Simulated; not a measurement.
# Au6Pd2, r2SCAN: a self-consistent calculation at fixed positions

Program: an electronic-structure code (development build), plane waves with its own PAW datasets. The cell is a known structure type with other elements put in, at an estimated volume. It was generated, and needn't be a real material.

## Input

Lengths are in Å, energies in eV and positions fractional. Keys for the starting density, mixing and convergence are left out.

```yaml
crystal:
  lattice:
    - [0.0, 0.0, 6.278462]
    - [5.055418, -3.579825, 3.139231]
    - [5.055418, 3.579825, -3.139231]
  atoms:
    - { symbol: Au, position: [0.5, 0.0, 0.5] }
    - { symbol: Au, position: [0.0, 0.0, 0.5] }
    - { symbol: Au, position: [0.5, 0.5, 0.0] }
    - { symbol: Au, position: [0.0, 0.5, 0.0] }
    - { symbol: Pd, position: [0.5, 0.0, 0.0] }
    - { symbol: Au, position: [0.5, 0.5, 0.5] }
    - { symbol: Au, position: [0.0, 0.5, 0.5] }
    - { symbol: Pd, position: [0.0, 0.0, 0.0] }
kpoints:
  mp_grid: { grid: [4, 3, 3], shift: [0.0, 0.5, 0.5] }
magnetization:
  spin_polarized: false
scf:
  occupations: { method: cold, width: 0.083 }
  lower_state_search: "off"
hamiltonian:
  pseudopotentials: { kind: paw }
  xc: r2scan
basis:
  ecutwfc: 500
```

## Result

- Free energy: -92943.5012 eV per cell, -11617.9376 eV per atom (its zero depends on the PAW datasets)
- Energy extrapolated to zero smearing: -92943.5092 eV per cell
- Valence electrons: 150
- k-points at the start of the run: 14
- Spin: not polarised

Electrons near each atom are the smooth valence density's integral over a sphere (radii in Å: Au 1.40, Pd 1.40). The spheres may overlap, only waves up to 11 Å⁻¹ are summed, and the values aren't ionic charges.

| Atom | Electrons |
|---|---|
| Au 1 | 17.52 |
| Au 2 | 17.52 |
| Au 3 | 17.52 |
| Au 4 | 17.52 |
| Pd 5 | 16.82 |
| Au 6 | 17.50 |
| Au 7 | 17.50 |
| Pd 8 | 16.82 |

Long-wave Fourier components of the smooth valence density, as its integral over the cell times exp(-iG·r), in electrons:

| h k l | d, Å | Re | Im |
|---|---|---|---|
| 0 0 1 | 5.843 | -1.32 | 0.00 |
| 0 1 0 | 5.843 | -1.32 | 0.00 |
| 0 1 1 | 5.055 | -1.16 | 0.00 |
| 0 1 -1 | 3.580 | -0.52 | 0.00 |
| 2 1 -1 | 3.139 | -0.28 | 0.00 |
| 0 1 2 | 3.049 | -0.15 | 0.00 |
| 0 2 1 | 3.049 | -0.15 | 0.00 |
| 0 0 2 | 2.921 | 91.5 | 0.00 |
| 0 2 0 | 2.921 | 91.5 | 0.00 |
| 2 0 -1 | 2.765 | 0.05 | 0.00 |
| 2 1 0 | 2.765 | 0.05 | 0.00 |
| 2 1 -2 | 2.765 | 0.05 | 0.00 |
| 2 2 -1 | 2.765 | 0.05 | 0.00 |
| 2 0 -2 | 2.667 | 83.9 | 0.00 |

This state isn't known to be the ground state.
